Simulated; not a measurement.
# Ba3Tm4O9, PBE: a self-consistent calculation at fixed positions

Program: an electronic-structure code (development build), plane waves with its own PAW datasets. The cell is disordered. It was generated, and needn't be a real material.

## Input

Lengths are in Å, energies in eV and positions fractional. Keys for the starting density, mixing and convergence are left out.

```yaml
crystal:
  lattice:
    - [6.601466, -0.503322, 0.193288]
    - [0.278535, 6.665287, 0.578266]
    - [0.148311, 0.641734, 6.186407]
  atoms:
    - { symbol: Ba, position: [0.993694, 0.312368, 0.330174] }
    - { symbol: Ba, position: [0.185769, 0.323383, 0.813593] }
    - { symbol: Ba, position: [0.907925, 0.833239, 0.244247] }
    - { symbol: Tm, position: [0.360062, 0.66163, 0.396668] }
    - { symbol: Tm, position: [0.648807, 0.001987, 0.643294] }
    - { symbol: Tm, position: [0.093217, 0.870802, 0.711726] }
    - { symbol: Tm, position: [0.581749, 0.421419, 0.078903] }
    - { symbol: O, position: [0.227314, 0.076227, 0.162657] }
    - { symbol: O, position: [0.017204, 0.590865, 0.99824] }
    - { symbol: O, position: [0.315399, 0.011299, 0.406994] }
    - { symbol: O, position: [0.252256, 0.554753, 0.076883] }
    - { symbol: O, position: [0.938594, 0.558478, 0.59223] }
    - { symbol: O, position: [0.760633, 0.730769, 0.911954] }
    - { symbol: O, position: [0.483465, 0.314002, 0.531674] }
    - { symbol: O, position: [0.384948, 0.735094, 0.900317] }
    - { symbol: O, position: [0.479152, 0.115556, 0.963022] }
kpoints:
  mp_grid: { grid: [3, 3, 3], shift: [0.0, 0.5, 0.0] }
magnetization:
  spin_polarized: false
scf:
  occupations: { method: fermi_dirac }
  lower_state_search: "off"
hamiltonian:
  pseudopotentials: { kind: paw }
  xc: pbe
basis:
  ecutwfc: 420
```

## Result

- Free energy: -74596.7182 eV per cell, -4662.2949 eV per atom (its zero depends on the PAW datasets)
- Energy extrapolated to zero smearing: -74596.0049 eV per cell
- Valence electrons: 176
- k-points at the start of the run: 14
- Spin: not polarised

Electrons near each atom are the smooth valence density's integral over a sphere (radii in Å: Ba 1.40, Tm 1.40, O 0.95). The spheres may overlap, only waves up to 11 Å⁻¹ are summed, and the values aren't ionic charges.

| Atom | Electrons |
|---|---|
| Ba 1 | 7.57 |
| Ba 2 | 7.61 |
| Ba 3 | 7.54 |
| Tm 4 | 20.97 |
| Tm 5 | 20.90 |
| Tm 6 | 21.05 |
| Tm 7 | 20.89 |
| O 8 | 5.54 |
| O 9 | 5.58 |
| O 10 | 5.53 |
| O 11 | 5.64 |
| O 12 | 5.55 |
| O 13 | 5.55 |
| O 14 | 5.52 |
| O 15 | 5.50 |
| O 16 | 5.49 |

Long-wave Fourier components of the smooth valence density, as the integral over the cell of the density times exp(-iG·r), in electrons:

| h k l | d, Å | Re | Im |
|---|---|---|---|
| 1 0 0 | 6.611 | -15.1 | -17.4 |
| 0 1 0 | 6.569 | -0.60 | 21.5 |
| 0 0 1 | 6.100 | -2.98 | 8.41 |
| 0 1 1 | 4.969 | -32.5 | 19.9 |
| 1 -1 0 | 4.758 | -5.03 | -10.3 |
| 1 0 1 | 4.604 | -12.2 | 19.3 |
| 1 1 0 | 4.567 | 20.3 | 20.3 |
| 1 0 -1 | 4.372 | 5.87 | -5.87 |
| 0 1 -1 | 4.097 | -12.8 | -40.1 |
| 1 1 1 | 3.994 | -21.7 | -18.0 |
| 1 -1 -1 | 3.951 | 12.7 | -13.8 |
| 1 -1 1 | 3.580 | 22.1 | -29.8 |
| 1 1 -1 | 3.392 | 17.6 | 11.9 |
| 2 0 0 | 3.306 | 11.0 | -15.8 |

This state isn't known to be the ground state. Spin polarisation was switched off, and a magnetic state may lie much lower.
